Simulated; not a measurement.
# Ge4Se4, PBE: a self-consistent calculation at fixed positions

Program: an electronic-structure code (development build), plane waves with its own PAW datasets. The cell is a slab in vacuum. It was generated, and needn't be a real material.

## Input

Lengths are in Å, energies in eV and positions fractional. Keys for the starting density, mixing and convergence are left out.

```yaml
crystal:
  lattice:
    - [11.496954, 0.0, 0.0]
    - [0.025841, 4.394591, 0.0]
    - [0.0, 0.0, 20.11608313]
  atoms:
    - { symbol: Ge, position: [0.865434, 0.138276, 0.42833918] }
    - { symbol: Ge, position: [0.315886, 0.383108, 0.52187956] }
    - { symbol: Ge, position: [0.579482, 0.593878, 0.47272209] }
    - { symbol: Ge, position: [0.031419, 0.921421, 0.55759892] }
    - { symbol: Se, position: [0.098263, 0.484512, 0.48354317] }
    - { symbol: Se, position: [0.549885, 0.994309, 0.57745253] }
    - { symbol: Se, position: [0.331894, 0.979528, 0.42254747] }
    - { symbol: Se, position: [0.796807, 0.496874, 0.50121696] }
kpoints:
  mp_grid: { grid: [2, 4, 1], shift: [0.5, 0.0, 0.0] }
magnetization:
  spin_polarized: false
scf:
  occupations: { method: gaussian, width: 0.0415 }
  lower_state_search: "off"
hamiltonian:
  pseudopotentials: { kind: paw }
  xc: pbe
efield:
  axis: 3
  dipole_correction: true
  amplitude: -0.114
basis:
  ecutwfc: 420
```

## Result

- Free energy: -39052.6935 eV per cell, -4881.5867 eV per atom (its zero depends on the PAW datasets)
- Energy extrapolated to zero smearing: -39052.6904 eV per cell
- Valence electrons: 120
- k-points at the start of the run: 4
- Spin: not polarised

Electrons near each atom are the smooth valence density's integral over a sphere (radii in Å: Ge 1.40, Se 1.40). The spheres may overlap, only waves up to 11 Å⁻¹ are summed, and the values aren't ionic charges.

| Atom | Electrons |
|---|---|
| Ge 1 | 12.57 |
| Ge 2 | 12.41 |
| Ge 3 | 12.40 |
| Ge 4 | 12.41 |
| Se 5 | 14.87 |
| Se 6 | 14.67 |
| Se 7 | 14.71 |
| Se 8 | 14.99 |

Long-wave Fourier components of the smooth valence density, as its integral over the cell times exp(-iG·r), in electrons:

| h k l | d, Å | Re | Im |
|---|---|---|---|
| 0 0 1 | 20.116 | -112 | -3.05 |
| 1 0 0 | 11.497 | -0.53 | -1.38 |
| 0 0 2 | 10.058 | 91.5 | 5.35 |
| 1 0 1 | 9.982 | -2.16 | -1.49 |
| 1 0 -1 | 9.982 | 1.11 | 3.68 |
| 1 0 2 | 7.570 | 5.43 | 3.78 |
| 1 0 -2 | 7.570 | 1.02 | -4.47 |
| 0 0 3 | 6.705 | -63.1 | -6.41 |
| 1 0 3 | 5.792 | -7.54 | -4.61 |
| 1 0 -3 | 5.792 | -5.29 | 3.38 |
| 2 0 0 | 5.748 | 5.31 | 4.56 |
| 2 0 1 | 5.527 | 7.88 | 7.22 |
| 2 0 -1 | 5.527 | -16.2 | -13.8 |
| 0 0 4 | 5.029 | 34.3 | 6.17 |

This state isn't known to be the ground state.
